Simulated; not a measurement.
# Dy2S4La2, PBE: a self-consistent calculation at fixed positions

Program: an electronic-structure code (development build), plane waves with its own PAW datasets. The cell is a known structure type with other elements put in, at an estimated volume. It was generated, and needn't be a real material.

## Input

Lengths are in Å, energies in eV and positions fractional. Keys for the starting density, mixing and convergence are left out.

```yaml
crystal:
  lattice:
    - [2.06608069, 3.57856028, 0.0]
    - [-2.06608069, 1.19285642, 6.8399856]
    - [4.13216137, -2.38570386, 6.8399856]
  atoms:
    - { symbol: Dy, position: [0.0, 0.0, 0.0], spin: 0.08 }
    - { symbol: Dy, position: [0.5, 0.5, 0.5], spin: -0.08 }
    - { symbol: S, position: [0.0, 0.518, 0.259] }
    - { symbol: S, position: [0.5, 0.018, 0.759] }
    - { symbol: S, position: [0.0, 0.482, 0.741] }
    - { symbol: S, position: [0.5, 0.982, 0.241] }
    - { symbol: La, position: [0.0, 0.0, 0.5] }
    - { symbol: La, position: [0.5, 0.5, 0.0] }
kpoints:
  mp_grid: { grid: [4, 3, 3], shift: [0.0, 0.5, 0.5] }
magnetization:
  spin_polarized: true
scf:
  occupations: { method: fermi_dirac }
hamiltonian:
  pseudopotentials: { kind: paw }
  xc: pbe
basis:
  ecutwfc: 420
```

## Result

- Free energy: -37336.2758 eV per cell, -4667.0345 eV per atom (its zero depends on the PAW datasets)
- Energy extrapolated to zero smearing: -37336.1087 eV per cell
- Valence electrons: 86
- k-points at the start of the run: 15
- Spin: collinear
- Total spin moment of the cell: about 0.0 μB

Electrons near each atom are the smooth valence density's integral over a sphere (radii in Å: Dy 1.40, S 1.32, La 1.40). The spheres may overlap, only waves up to 11 Å⁻¹ are summed, and the values aren't ionic charges. The spin moments are the program's own, from other spheres that don't overlap.

| Atom | Electrons | Spin moment, μB |
|---|---|---|
| Dy 1 | 17.83 | 4.50 |
| Dy 2 | 17.82 | -4.50 |
| S 3 | 5.40 | 0.00 |
| S 4 | 5.40 | 0.00 |
| S 5 | 5.40 | 0.00 |
| S 6 | 5.40 | 0.00 |
| La 7 | 8.19 | -0.01 |
| La 8 | 8.19 | 0.01 |

Long-wave Fourier components of the smooth valence density, as its integral over the cell times exp(-iG·r), in electrons:

| h k l | d, Å | Re | Im |
|---|---|---|---|
| 0 1 1 | 6.840 | 21.7 | 0.00 |
| 1 0 1 | 3.525 | 17.1 | 0.00 |
| 1 0 -1 | 3.525 | 17.1 | 0.00 |
| 0 1 -1 | 3.525 | 17.1 | 0.00 |
| 0 2 2 | 3.420 | 25.0 | 0.00 |
| 1 1 0 | 3.379 | 24.2 | 0.00 |
| 1 -1 0 | 3.379 | 24.2 | 0.00 |
| 0 0 2 | 3.379 | 24.2 | 0.00 |
| 1 -1 -2 | 2.935 | 42.5 | 0.00 |
| 1 1 2 | 2.935 | 42.5 | 0.00 |
| 0 2 0 | 2.935 | 42.5 | 0.00 |
| 1 -2 -1 | 2.697 | 14.3 | 0.00 |
| 1 2 1 | 2.697 | 14.3 | 0.00 |
| 0 1 3 | 2.697 | 14.4 | 0.00 |

This state isn't known to be the ground state. An open f shell has many self-consistent states, and a run often ends in a higher one.
